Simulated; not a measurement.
# Te6Ag2Ge2, PBE: a self-consistent calculation at fixed positions

Program: an electronic-structure code (development build), plane waves with its own PAW datasets. The cell is a known structure type with other elements put in, at an estimated volume. It was generated, and needn't be a real material.

## Input

Lengths are in Å, energies in eV and positions fractional. Keys for the starting density, mixing and convergence are left out.

```yaml
crystal:
  lattice:
    - [6.924575, 0.0, 0.0]
    - [-3.462287, 5.996861, 0.0]
    - [-3.462287, 1.998954, 6.9303]
  atoms:
    - { symbol: Te, position: [0.9112, 0.7188, 0.7446] }
    - { symbol: Te, position: [0.2812, 0.4478, 0.7446] }
    - { symbol: Te, position: [0.5522, 0.0888, 0.7446] }
    - { symbol: Te, position: [0.0888, 0.2812, 0.2554] }
    - { symbol: Te, position: [0.7188, 0.5522, 0.2554] }
    - { symbol: Te, position: [0.4478, 0.9112, 0.2554] }
    - { symbol: Ag, position: [0.3302, 0.6698, 0.9906] }
    - { symbol: Ag, position: [0.6698, 0.3302, 0.0094] }
    - { symbol: Ge, position: [0.059, 0.941, 0.177] }
    - { symbol: Ge, position: [0.941, 0.059, 0.823] }
kpoints:
  mp_grid: { grid: [3, 3, 3], shift: [0.0, 0.0, 0.5] }
magnetization:
  spin_polarized: false
scf:
  occupations: { method: methfessel_paxton, width: 0.0956 }
  lower_state_search: "off"
hamiltonian:
  pseudopotentials: { kind: paw }
  xc: pbe
basis:
  ecutwfc: 420
```

## Result

- Free energy: -65650.1887 eV per cell, -6565.0189 eV per atom (its zero depends on the PAW datasets)
- Energy extrapolated to zero smearing: -65650.1885 eV per cell
- Valence electrons: 162
- k-points at the start of the run: 6
- Spin: not polarised

Electrons near each atom are the smooth valence density's integral over a sphere (radii in Å: Te 1.40, Ag 1.40, Ge 1.40). The spheres may overlap, only waves up to 11 Å⁻¹ are summed, and the values aren't ionic charges.

| Atom | Electrons |
|---|---|
| Te 1 | 14.07 |
| Te 2 | 14.07 |
| Te 3 | 14.07 |
| Te 4 | 14.07 |
| Te 5 | 14.07 |
| Te 6 | 14.07 |
| Ag 7 | 18.11 |
| Ag 8 | 18.11 |
| Ge 9 | 13.04 |
| Ge 10 | 13.04 |

Long-wave Fourier components of the smooth valence density, as its integral over the cell times exp(-iG·r), in electrons:

| h k l | d, Å | Re | Im |
|---|---|---|---|
| 0 0 1 | 6.930 | 43.2 | 0.00 |
| 0 1 0 | 5.762 | -1.12 | 0.00 |
| 1 0 0 | 5.762 | -1.12 | 0.00 |
| 1 -1 -1 | 5.762 | -1.12 | 0.00 |
| 0 1 1 | 5.194 | -2.79 | 0.00 |
| 1 0 -1 | 5.194 | -2.79 | 0.00 |
| 1 -1 0 | 5.194 | -2.79 | 0.00 |
| 0 1 -1 | 3.928 | -7.54 | 0.00 |
| 1 0 1 | 3.928 | -7.54 | 0.00 |
| 1 -1 -2 | 3.928 | -7.54 | 0.00 |
| 0 0 2 | 3.465 | -47.6 | 0.00 |
| 1 1 0 | 3.462 | 18.0 | 0.00 |
| 2 -1 -1 | 3.462 | 18.0 | 0.00 |
| 1 -2 -1 | 3.462 | 18.0 | 0.00 |

This state isn't known to be the ground state.
